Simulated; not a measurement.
# Ti4Sn2, PBEsol +U: a self-consistent calculation at fixed positions

Program: an electronic-structure code (development build), plane waves with its own PAW datasets. The cell matches entry 1527932 of the Crystallography Open Database, at 0.991 times its volume per atom.

## Input

Lengths are in Å, energies in eV and positions fractional. Keys for the starting density, mixing and convergence are left out.

```yaml
crystal:
  lattice:
    - [4.639085, 0.0, 0.0]
    - [-2.319543, 4.01757, 0.0]
    - [0.0, 0.0, 5.682954]
  atoms:
    - { symbol: Ti, position: [0.3333, 0.6667, 0.75], spin: 1, spin_axis: [-0.20479, -0.78, 0.59132] }
    - { symbol: Ti, position: [0.6666, 0.3333, 0.25], spin: 1, spin_axis: [0.65214, -0.74077, -0.16114] }
    - { symbol: Sn, position: [0.3333, 0.6667, 0.25] }
    - { symbol: Sn, position: [0.6666, 0.3333, 0.75] }
    - { symbol: Ti, position: [0.0, 0.0, 0.0], spin: 1, spin_axis: [0.11959, 0.45682, -0.88149] }
    - { symbol: Ti, position: [0.0, 0.0, 0.5], spin: 1, spin_axis: [0.88596, -0.10466, 0.45181] }
kpoints:
  mp_grid: { grid: [5, 5, 3], shift: [0.0, 0.0, 0.5] }
magnetization:
  noncollinear: true
  spin_orbit: false
scf:
  occupations: { method: fermi_dirac }
hamiltonian:
  pseudopotentials: { kind: paw }
  xc: pbesol
  hubbard:
    projectors: all-electron-ortho-atomic
    sites: [{ species: Ti, l: d, u_eff: 6.02 }]
basis:
  ecutwfc: 420
```

## Result

- Free energy: -21778.2159 eV per cell, -3629.7027 eV per atom (its zero depends on the PAW datasets)
- Energy extrapolated to zero smearing: -21778.1925 eV per cell
- Valence electrons: 76
- k-points at the start of the run: 75
- Spin: spinor wavefunctions
- Total spin moment of the cell: about (1.1, -1.4, 1.6) μB

Electrons near each atom are the smooth valence density's integral over a sphere (radii in Å: Ti 1.40, Sn 1.40). The spheres may overlap, only waves up to 11 Å⁻¹ are summed, and the values aren't ionic charges. The spin moments are the program's own, under a smooth weight round each atom that overlaps its neighbours', so an atom can show some of a neighbour's spin and they needn't add up to the total.

| Atom | Electrons | Spin moment (x, y, z), μB |
|---|---|---|
| Ti 1 | 11.04 | 0.60, -0.77, 0.90 |
| Ti 2 | 11.04 | 0.60, -0.77, 0.90 |
| Sn 3 | 12.74 | -0.02, 0.03, -0.03 |
| Sn 4 | 12.74 | -0.02, 0.03, -0.03 |
| Ti 5 | 11.03 | -0.84, 1.06, -1.26 |
| Ti 6 | 10.85 | 0.64, -0.80, 0.97 |

Eigenvalues of the Hubbard occupation matrices (spin and orbital together):

- Ti 1 3d: 0.06 0.06 0.07 0.07 0.13 0.13 0.18 0.54 0.83 0.84
- Ti 2 3d: 0.06 0.06 0.07 0.07 0.13 0.13 0.18 0.54 0.83 0.84
- Ti 5 3d: 0.03 0.03 0.05 0.06 0.06 0.13 0.13 0.86 0.86 0.88
- Ti 6 3d: 0.04 0.04 0.08 0.12 0.13 0.13 0.13 0.30 0.87 0.94

Long-wave Fourier components of the smooth valence density, as its integral over the cell times exp(-iG·r), in electrons:

| h k l | d, Å | Re | Im |
|---|---|---|---|
| 0 0 1 | 5.683 | 0.08 | 0.00 |
| 0 1 0 | 4.018 | -1.19 | 0.00 |
| 1 -1 0 | 4.018 | -1.20 | -0.01 |
| 1 0 0 | 4.018 | -1.20 | -0.01 |
| 0 1 1 | 3.281 | 1.90 | 0.00 |
| 0 1 -1 | 3.281 | -1.69 | 0.00 |
| 1 -1 1 | 3.281 | 1.89 | 0.00 |
| 1 -1 -1 | 3.281 | -1.66 | 0.00 |
| 1 0 1 | 3.281 | -1.66 | 0.00 |
| 1 0 -1 | 3.281 | 1.89 | 0.00 |
| 0 0 2 | 2.841 | -15.8 | 0.00 |
| 0 1 2 | 2.320 | 23.6 | 0.00 |
| 0 1 -2 | 2.320 | 23.6 | 0.00 |
| 1 -1 2 | 2.320 | 23.6 | 0.00 |

This state isn't known to be the ground state.
